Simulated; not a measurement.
# InSe, r2SCAN: a self-consistent calculation at fixed positions

Program: an electronic-structure code (development build), plane waves with its own PAW datasets. The cell is a known structure type with other elements put in, at an estimated volume. It was generated, and needn't be a real material.

## Input

Lengths are in Å, energies in eV and positions fractional. Keys for the starting density, mixing and convergence are left out.

```yaml
crystal:
  lattice:
    - [0.0, 2.988326, 2.988326]
    - [2.988326, 0.0, 2.988326]
    - [2.988326, 2.988326, 0.0]
  atoms:
    - { symbol: In, position: [0.0, 0.0, 0.0] }
    - { symbol: Se, position: [0.5, 0.5, 0.5] }
kpoints:
  mp_grid: { grid: [5, 5, 5], shift: [0.0, 0.0, 0.0] }
magnetization:
  spin_polarized: false
scf:
  occupations: { method: fermi_dirac }
  lower_state_search: "off"
hamiltonian:
  pseudopotentials: { kind: paw }
  xc: r2scan
basis:
  ecutwfc: 500
```

## Result

- Free energy: -11090.9631 eV per cell, -5545.4815 eV per atom (its zero depends on the PAW datasets)
- Energy extrapolated to zero smearing: -11090.9387 eV per cell
- Valence electrons: 29
- k-points at the start of the run: 10
- Spin: not polarised

Electrons near each atom are the smooth valence density's integral over a sphere (radii in Å: In 1.40, Se 1.40). The spheres may overlap, only waves up to 11 Å⁻¹ are summed, and the values aren't ionic charges.

| Atom | Electrons |
|---|---|
| In 1 | 11.24 |
| Se 2 | 14.99 |

Long-wave Fourier components of the smooth valence density, as its integral over the cell times exp(-iG·r), in electrons:

| h k l | d, Å | Re | Im |
|---|---|---|---|
| 0 1 0 | 3.451 | -3.45 | 0.00 |
| 1 0 0 | 3.451 | -3.45 | 0.00 |
| 0 0 1 | 3.451 | -3.45 | 0.00 |
| 1 1 1 | 3.451 | -3.45 | 0.00 |
| 0 1 1 | 2.988 | 18.4 | 0.00 |
| 1 0 1 | 2.988 | 18.4 | 0.00 |
| 1 1 0 | 2.988 | 18.4 | 0.00 |
| 1 -1 0 | 2.113 | 13.3 | 0.00 |
| 0 1 -1 | 2.113 | 13.3 | 0.00 |
| 1 0 -1 | 2.113 | 13.3 | 0.00 |
| 1 1 2 | 2.113 | 13.3 | 0.00 |
| 1 2 1 | 2.113 | 13.3 | 0.00 |
| 2 1 1 | 2.113 | 13.3 | 0.00 |
| 1 -1 1 | 1.802 | -2.85 | 0.00 |

This state isn't known to be the ground state.
